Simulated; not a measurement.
# CeIn5Co, r2SCAN +U: a self-consistent calculation at fixed positions

Program: an electronic-structure code (development build), plane waves with its own PAW datasets. The cell is a slab in vacuum. It was generated, and needn't be a real material.

## Input

Lengths are in Å, energies in eV and positions fractional. Keys for the starting density, mixing and convergence are left out.

```yaml
crystal:
  lattice:
    - [8.742987, 0.0, 0.0]
    - [0.001154, 4.555549, 0.0]
    - [0.0, 0.0, 20.2060259]
  atoms:
    - { symbol: Ce, position: [0.116741, 0.998635, 0.47282881] }
    - { symbol: In, position: [0.86841, 0.49552, 0.53648642] }
    - { symbol: In, position: [0.747839, 0.002176, 0.44535616] }
    - { symbol: In, position: [0.321115, 0.513847, 0.42066659] }
    - { symbol: In, position: [0.483756, 0.993614, 0.51481645] }
    - { symbol: Co, position: [0.728088, 0.986465, 0.5763547] }
    - { symbol: In, position: [0.25115, 0.465048, 0.57933341] }
kpoints:
  mp_grid: { grid: [2, 4, 1], shift: [0.5, 0.5, 0.0] }
magnetization:
  spin_polarized: false
scf:
  occupations: { method: fermi_dirac, width: 0.0919 }
hamiltonian:
  pseudopotentials: { kind: paw }
  xc: r2scan
  hubbard:
    projectors: all-electron-ortho-atomic
    sites:
      - { species: Ce, l: f, u_eff: 6.59 }
      - { species: Co, l: d, u_eff: 1.64 }
efield:
  axis: 3
  dipole_correction: true
  amplitude: -0.2
basis:
  ecutwfc: 500
```

## Result

- Free energy: -39771.9656 eV per cell, -5681.7094 eV per atom (its zero depends on the PAW datasets)
- Energy extrapolated to zero smearing: -39771.8299 eV per cell
- Valence electrons: 94
- k-points at the start of the run: 4
- Spin: not polarised

Electrons near each atom are the smooth valence density's integral over a sphere (radii in Å: Ce 1.40, In 1.40, Co 1.39). The spheres may overlap, only waves up to 11 Å⁻¹ are summed, and the values aren't ionic charges.

| Atom | Electrons |
|---|---|
| Ce 1 | 9.29 |
| In 2 | 11.44 |
| In 3 | 11.46 |
| In 4 | 11.41 |
| In 5 | 11.52 |
| Co 6 | 16.36 |
| In 7 | 11.33 |

Eigenvalues of the Hubbard occupation matrices (for one spin):

- Ce 1 4f: 0.00 0.00 0.00 0.00 0.00 0.00 0.50
- Co 6 3d: 0.58 0.74 0.89 0.91 0.92

Long-wave Fourier components of the smooth valence density, as its integral over the cell times exp(-iG·r), in electrons:

| h k l | d, Å | Re | Im |
|---|---|---|---|
| 0 0 1 | 20.206 | -86.3 | 5.66 |
| 0 0 2 | 10.103 | 65.5 | -9.90 |
| 1 0 0 | 8.743 | -3.77 | 5.90 |
| 1 0 1 | 8.024 | -2.66 | -5.25 |
| 1 0 -1 | 8.024 | 9.02 | -7.02 |
| 0 0 3 | 6.735 | -38.0 | 11.8 |
| 1 0 2 | 6.611 | 8.65 | 5.13 |
| 1 0 -2 | 6.611 | -11.9 | 7.80 |
| 1 0 3 | 5.336 | -12.6 | -4.94 |
| 1 0 -3 | 5.336 | 12.2 | -7.20 |
| 0 0 4 | 5.051 | 11.0 | -11.1 |
| 0 1 0 | 4.556 | 12.5 | 0.02 |
| 0 1 1 | 4.444 | -11.8 | 0.91 |
| 0 1 -1 | 4.444 | -13.5 | -1.00 |

This state isn't known to be the ground state.
